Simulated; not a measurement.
# Ba2F2Co2Sb2, r2SCAN +U with spin-orbit coupling: a self-consistent calculation at fixed positions

Program: an electronic-structure code (development build), plane waves with its own PAW datasets. The cell is a known structure type with other elements put in, at an estimated volume. It was generated, and needn't be a real material.

## Input

Lengths are in Å, energies in eV and positions fractional. Keys for the starting density, mixing and convergence are left out.

```yaml
crystal:
  lattice:
    - [4.389686, 0.0, 0.0]
    - [0.0, 4.389686, 0.0]
    - [0.0, 0.0, 9.67169]
  atoms:
    - { symbol: Ba, position: [0.75, 0.75, 0.35079] }
    - { symbol: Ba, position: [0.25, 0.25, 0.64921] }
    - { symbol: F, position: [0.25, 0.75, 0.5] }
    - { symbol: F, position: [0.75, 0.25, 0.5] }
    - { symbol: Co, position: [0.25, 0.75, 0.0], spin: 3, spin_axis: [1.0, 0.0, 0.0] }
    - { symbol: Co, position: [0.75, 0.25, 0.0], spin: 3, spin_axis: [1.0, 0.0, 0.0] }
    - { symbol: Sb, position: [0.25, 0.25, 0.16604] }
    - { symbol: Sb, position: [0.75, 0.75, 0.83396] }
kpoints:
  mp_grid: { grid: [4, 4, 2], shift: [0.5, 0.5, 0.0] }
magnetization:
  noncollinear: true
  spin_orbit: true
scf:
  occupations: { method: fermi_dirac }
hamiltonian:
  pseudopotentials: { kind: paw_fr }
  xc: r2scan
  hubbard:
    projectors: all-electron-ortho-atomic
    sites: [{ species: Co, l: d, u_eff: 5.9 }]
basis:
  ecutwfc: 500
```

## Result

- Free energy: -36764.0090 eV per cell, -4595.5011 eV per atom (its zero depends on the PAW datasets)
- Energy extrapolated to zero smearing: -36763.9780 eV per cell
- Valence electrons: 98
- k-points at the start of the run: 32 (the crystal's symmetry wasn't imposed)
- Spin: spinor wavefunctions
- Total spin moment of the cell: about (4.0, 0.0, 0.0) μB

Electrons near each atom are the smooth valence density's integral over a sphere (radii in Å: Ba 1.40, F 0.96, Co 1.39, Sb 1.40). The spheres may overlap, only waves up to 11 Å⁻¹ are summed, and the values aren't ionic charges. The spin moments are the program's own, under a smooth weight round each atom that overlaps its neighbours', so an atom can show some of a neighbour's spin and they needn't add up to the total.

| Atom | Electrons | Spin moment (x, y, z), μB |
|---|---|---|
| Ba 1 | 7.35 | 0.00, 0.00, 0.00 |
| Ba 2 | 7.35 | 0.00, 0.00, 0.00 |
| F 3 | 6.74 | 0.00, 0.00, 0.00 |
| F 4 | 6.74 | 0.00, 0.00, 0.00 |
| Co 5 | 16.26 | 1.86, 0.00, 0.00 |
| Co 6 | 16.26 | 1.86, 0.00, 0.00 |
| Sb 7 | 13.21 | -0.03, 0.00, 0.00 |
| Sb 8 | 13.21 | -0.03, 0.00, 0.00 |

Eigenvalues of the Hubbard occupation matrices (spin and orbital together):

- Co 5 3d: 0.02 0.03 0.93 0.93 0.96 0.96 0.97 0.98 0.99 0.99
- Co 6 3d: 0.02 0.03 0.93 0.93 0.96 0.96 0.97 0.98 0.99 0.99

Long-wave Fourier components of the smooth valence density, as its integral over the cell times exp(-iG·r), in electrons:

| h k l | d, Å | Re | Im |
|---|---|---|---|
| 0 0 1 | 9.672 | 23.0 | 0.00 |
| 0 0 2 | 4.836 | 27.2 | 0.00 |
| 0 1 1 | 3.997 | -10.5 | 0.00 |
| 0 1 -1 | 3.997 | 10.5 | 0.00 |
| 1 0 1 | 3.997 | -10.5 | 0.00 |
| 1 0 -1 | 3.997 | 10.5 | 0.00 |
| 0 1 2 | 3.250 | -23.9 | 0.00 |
| 0 1 -2 | 3.250 | 23.9 | 0.00 |
| 1 0 2 | 3.250 | -23.9 | 0.00 |
| 1 0 -2 | 3.250 | 23.9 | 0.00 |
| 0 0 3 | 3.224 | 3.14 | 0.00 |
| 1 1 0 | 3.104 | 11.3 | 0.00 |
| 1 -1 0 | 3.104 | -11.3 | 0.00 |
| 1 1 1 | 2.955 | 9.12 | 0.00 |

This state isn't known to be the ground state.
